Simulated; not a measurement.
# FeBe15S16, PBE: a self-consistent calculation at fixed positions

Program: an electronic-structure code (development build), plane waves with its own PAW datasets. The cell is a crystal's, with a point defect. It was generated, and needn't be a real material.

## Input

Lengths are in Å, energies in eV and positions fractional. Keys for the starting density, mixing and convergence are left out.

```yaml
crystal:
  lattice:
    - [-4.84180807, 4.84180807, 4.84180807]
    - [4.84180807, -4.84180807, 4.84180807]
    - [4.84180807, 4.84180807, -4.84180807]
  atoms:
    - { symbol: Fe, position: [0.0, 0.0, 0.0], spin: 4.0 }
    - { symbol: Be, position: [0.0, 0.25, 0.75] }
    - { symbol: Be, position: [0.0, 0.5, 0.5] }
    - { symbol: Be, position: [0.0, 0.75, 0.25] }
    - { symbol: Be, position: [0.25, 0.0, 0.75] }
    - { symbol: Be, position: [0.25, 0.25, 0.5] }
    - { symbol: Be, position: [0.25, 0.5, 0.25] }
    - { symbol: Be, position: [0.25, 0.75, 0.0] }
    - { symbol: Be, position: [0.5, 0.0, 0.5] }
    - { symbol: Be, position: [0.5, 0.25, 0.25] }
    - { symbol: Be, position: [0.5, 0.5, 0.0] }
    - { symbol: Be, position: [0.5, 0.75, 0.75] }
    - { symbol: Be, position: [0.75, 0.0, 0.25] }
    - { symbol: Be, position: [0.75, 0.25, 0.0] }
    - { symbol: Be, position: [0.75, 0.5, 0.75] }
    - { symbol: Be, position: [0.75, 0.75, 0.5] }
    - { symbol: S, position: [0.25, 0.25, 0.25] }
    - { symbol: S, position: [0.25, 0.5, 0.0] }
    - { symbol: S, position: [0.25, 0.75, 0.75] }
    - { symbol: S, position: [0.25, 0.0, 0.5] }
    - { symbol: S, position: [0.5, 0.25, 0.0] }
    - { symbol: S, position: [0.5, 0.5, 0.75] }
    - { symbol: S, position: [0.5, 0.75, 0.5] }
    - { symbol: S, position: [0.5, 0.0, 0.25] }
    - { symbol: S, position: [0.75, 0.25, 0.75] }
    - { symbol: S, position: [0.75, 0.5, 0.5] }
    - { symbol: S, position: [0.75, 0.75, 0.25] }
    - { symbol: S, position: [0.75, 0.0, 0.0] }
    - { symbol: S, position: [0.0, 0.25, 0.5] }
    - { symbol: S, position: [0.0, 0.5, 0.25] }
    - { symbol: S, position: [0.0, 0.75, 0.0] }
    - { symbol: S, position: [0.0, 0.0, 0.75] }
kpoints:
  mp_grid: { grid: [3, 3, 3], shift: [0.5, 0.5, 0.5] }
magnetization:
  spin_polarized: true
scf:
  occupations: { method: fermi_dirac }
hamiltonian:
  pseudopotentials: { kind: paw }
  xc: pbe
basis:
  ecutwfc: 420
```

## Result

- Free energy: -20336.0358 eV per cell, -635.5011 eV per atom (its zero depends on the PAW datasets)
- Energy extrapolated to zero smearing: -20335.9649 eV per cell
- Valence electrons: 142
- k-points at the start of the run: 4
- Spin: collinear
- Total spin moment of the cell: about 4.0 μB

Electrons near each atom are the smooth valence density's integral over a sphere (radii in Å: Fe 1.40, Be 1.31, S 1.32). The spheres may overlap, only waves up to 11 Å⁻¹ are summed, and the values aren't ionic charges. The spin moments are the program's own, from other spheres that don't overlap.

| Atom | Electrons | Spin moment, μB |
|---|---|---|
| Fe 1 | 16.54 | 2.64 |
| Be 2 | 2.44 | 0.01 |
| Be 3 | 2.44 | 0.00 |
| Be 4 | 2.44 | 0.01 |
| Be 5 | 2.44 | 0.01 |
| Be 6 | 2.44 | 0.01 |
| Be 7 | 2.44 | 0.01 |
| Be 8 | 2.44 | 0.01 |
| Be 9 | 2.44 | 0.00 |
| Be 10 | 2.44 | 0.01 |
| Be 11 | 2.44 | 0.00 |
| Be 12 | 2.44 | 0.01 |
| Be 13 | 2.44 | 0.01 |
| Be 14 | 2.44 | 0.01 |
| Be 15 | 2.44 | 0.01 |
| Be 16 | 2.44 | 0.01 |
| S 17 | 5.72 | 0.07 |
| S 18 | 5.59 | 0.01 |
| S 19 | 5.59 | 0.01 |
| S 20 | 5.59 | 0.01 |
| S 21 | 5.59 | 0.01 |
| S 22 | 5.59 | 0.01 |
| S 23 | 5.59 | 0.01 |
| S 24 | 5.59 | 0.01 |
| S 25 | 5.59 | 0.01 |
| S 26 | 5.59 | 0.01 |
| S 27 | 5.59 | 0.01 |
| S 28 | 5.72 | 0.07 |
| S 29 | 5.59 | 0.01 |
| S 30 | 5.59 | 0.01 |
| S 31 | 5.72 | 0.07 |
| S 32 | 5.72 | 0.07 |

Long-wave Fourier components of the smooth valence density, as its integral over the cell times exp(-iG·r), in electrons:

| h k l | d, Å | Re | Im |
|---|---|---|---|
| 0 0 1 | 6.847 | 13.3 | 0.00 |
| 0 1 0 | 6.847 | 13.3 | 0.00 |
| 0 1 -1 | 6.847 | 13.3 | 0.00 |
| 1 0 0 | 6.847 | 13.3 | 0.00 |
| 1 0 -1 | 6.847 | 13.3 | 0.00 |
| 1 -1 0 | 6.847 | 13.3 | 0.00 |
| 1 1 -1 | 4.842 | 12.6 | 0.00 |
| 1 -1 1 | 4.842 | 12.6 | 0.00 |
| 1 -1 -1 | 4.842 | 12.6 | 0.00 |
| 0 1 1 | 3.953 | 12.0 | 0.01 |
| 0 1 -2 | 3.953 | 12.0 | 0.01 |
| 0 2 -1 | 3.953 | 12.0 | -0.01 |
| 1 0 1 | 3.953 | 12.0 | 0.01 |
| 1 0 -2 | 3.953 | 12.0 | 0.01 |

This state isn't known to be the ground state.
